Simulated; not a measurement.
# La2Ge4B2Li, PBE: a self-consistent calculation at fixed positions

Program: an electronic-structure code (development build), plane waves with its own PAW datasets. The cell is a known structure type with other elements put in, at an estimated volume. It was generated, and needn't be a real material.

## Input

Lengths are in Å, energies in eV and positions fractional. Keys for the starting density, mixing and convergence are left out.

```yaml
crystal:
  lattice:
    - [3.948032, 0.0, 0.0]
    - [1.974016, -10.03024, 0.0]
    - [0.0, 0.0, -4.161516]
  atoms:
    - { symbol: La, position: [0.16537, 0.66926, 0.0] }
    - { symbol: La, position: [0.83463, 0.33074, 0.0] }
    - { symbol: Ge, position: [0.05651, 0.88698, 0.5] }
    - { symbol: Ge, position: [0.94349, 0.11302, 0.5] }
    - { symbol: Ge, position: [0.4433, 0.1134, 0.0] }
    - { symbol: Ge, position: [0.5567, 0.8866, 0.0] }
    - { symbol: B, position: [0.28647, 0.42706, 0.5] }
    - { symbol: B, position: [0.71353, 0.57294, 0.5] }
    - { symbol: Li, position: [0.0, 0.0, 0.0] }
kpoints:
  mp_grid: { grid: [5, 2, 4], shift: [0.0, 0.5, 0.5] }
magnetization:
  spin_polarized: false
scf:
  occupations: { method: fermi_dirac }
  lower_state_search: "off"
hamiltonian:
  pseudopotentials: { kind: paw }
  xc: pbe
basis:
  ecutwfc: 420
```

## Result

- Free energy: -30193.9277 eV per cell, -3354.8809 eV per atom (its zero depends on the PAW datasets)
- Energy extrapolated to zero smearing: -30193.8291 eV per cell
- Valence electrons: 87
- k-points at the start of the run: 10
- Spin: not polarised

Electrons near each atom are the smooth valence density's integral over a sphere (radii in Å: La 1.40, Ge 1.40, B 1.15, Li 1.40). The spheres may overlap, only waves up to 11 Å⁻¹ are summed, and the values aren't ionic charges.

| Atom | Electrons |
|---|---|
| La 1 | 8.26 |
| La 2 | 8.26 |
| Ge 3 | 13.12 |
| Ge 4 | 13.12 |
| Ge 5 | 13.18 |
| Ge 6 | 13.18 |
| B 7 | 2.25 |
| B 8 | 2.25 |
| Li 9 | 4.12 |

Long-wave Fourier components of the smooth valence density, as its integral over the cell times exp(-iG·r), in electrons:

| h k l | d, Å | Re | Im |
|---|---|---|---|
| 0 1 0 | 10.030 | 28.8 | 0.00 |
| 0 2 0 | 5.015 | 4.38 | 0.00 |
| 0 0 1 | 4.162 | 10.8 | 0.00 |
| 1 0 0 | 3.874 | 7.26 | 0.00 |
| 1 1 0 | 3.874 | 7.26 | 0.00 |
| 0 1 1 | 3.844 | 0.03 | 0.00 |
| 0 1 -1 | 3.844 | 0.03 | 0.00 |
| 1 2 0 | 3.400 | -5.46 | 0.00 |
| 1 -1 0 | 3.400 | -5.47 | 0.00 |
| 0 3 0 | 3.343 | -11.0 | 0.00 |
| 0 2 1 | 3.203 | -4.56 | 0.00 |
| 0 2 -1 | 3.203 | -4.56 | 0.00 |
| 1 0 1 | 2.835 | -29.1 | 0.00 |
| 1 0 -1 | 2.835 | -29.1 | 0.00 |

This state isn't known to be the ground state.
